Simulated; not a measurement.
# Ti4Sb4Ni4, r2SCAN: a self-consistent calculation at fixed positions

Program: an electronic-structure code (development build), plane waves with its own PAW datasets. The cell is strained, with displaced atoms. It was generated, and needn't be a real material.

## Input

Lengths are in Å, energies in eV and positions fractional. Keys for the starting density, mixing and convergence are left out.

```yaml
crystal:
  lattice:
    - [-5.886011, 0.054085, -0.187839]
    - [0.187839, 0.022046, 5.693809]
    - [2.98284, 5.826178, 2.962869]
  atoms:
    - { symbol: Ti, position: [0.855554, 0.125371, 0.253936] }
    - { symbol: Ti, position: [0.377696, 0.607425, 0.245111] }
    - { symbol: Ti, position: [0.6173, 0.874267, 0.756058] }
    - { symbol: Ti, position: [0.129239, 0.382225, 0.743137] }
    - { symbol: Sb, position: [0.752865, 0.25566, 0.490515] }
    - { symbol: Sb, position: [0.252148, 0.752111, 0.497332] }
    - { symbol: Sb, position: [0.015568, 0.498199, 0.009236] }
    - { symbol: Sb, position: [0.516365, 0.987876, 0.007434] }
    - { symbol: Ni, position: [0.986509, 0.992702, 0.993033] }
    - { symbol: Ni, position: [0.500578, 0.51479, 0.981638] }
    - { symbol: Ni, position: [0.734899, 0.747165, 0.50367] }
    - { symbol: Ni, position: [0.24118, 0.262303, 0.499216] }
kpoints:
  mp_grid: { grid: [4, 4, 3], shift: [0.0, 0.0, 0.0] }
magnetization:
  spin_polarized: false
scf:
  occupations: { method: fermi_dirac }
  lower_state_search: "off"
hamiltonian:
  pseudopotentials: { kind: paw }
  xc: r2scan
basis:
  ecutwfc: 500
```

## Result

- Free energy: -59392.3798 eV per cell, -4949.3650 eV per atom (its zero depends on the PAW datasets)
- Energy extrapolated to zero smearing: -59392.2884 eV per cell
- Valence electrons: 180
- k-points at the start of the run: 26
- Spin: not polarised

Electrons near each atom are the smooth valence density's integral over a sphere (radii in Å: Ti 1.40, Sb 1.40, Ni 1.38). The spheres may overlap, only waves up to 11 Å⁻¹ are summed, and the values aren't ionic charges.

| Atom | Electrons |
|---|---|
| Ti 1 | 11.56 |
| Ti 2 | 11.63 |
| Ti 3 | 11.60 |
| Ti 4 | 11.49 |
| Sb 5 | 13.61 |
| Sb 6 | 13.56 |
| Sb 7 | 13.57 |
| Sb 8 | 13.63 |
| Ni 9 | 17.74 |
| Ni 10 | 17.93 |
| Ni 11 | 17.79 |
| Ni 12 | 17.83 |

Long-wave Fourier components of the smooth valence density, as its integral over the cell times exp(-iG·r), in electrons:

| h k l | d, Å | Re | Im |
|---|---|---|---|
| 0 0 1 | 5.841 | -0.12 | 0.62 |
| 1 0 0 | 5.289 | -2.20 | 1.86 |
| 1 0 -1 | 5.210 | -1.78 | 2.58 |
| 0 1 1 | 5.129 | -0.23 | 3.31 |
| 0 1 0 | 5.095 | -2.88 | 2.63 |
| 1 -1 -1 | 4.225 | 0.45 | -2.01 |
| 1 1 0 | 3.959 | -0.11 | 1.56 |
| 1 -1 0 | 3.435 | 17.8 | 39.8 |
| 1 -1 -2 | 3.412 | 18.5 | -28.9 |
| 1 1 1 | 3.306 | 20.1 | -25.4 |
| 1 0 1 | 3.275 | 0.87 | 0.73 |
| 1 1 -1 | 3.249 | 16.9 | 32.1 |
| 0 1 2 | 3.226 | 0.65 | 2.76 |
| 1 0 -2 | 3.218 | 2.66 | 3.32 |

This state isn't known to be the ground state.
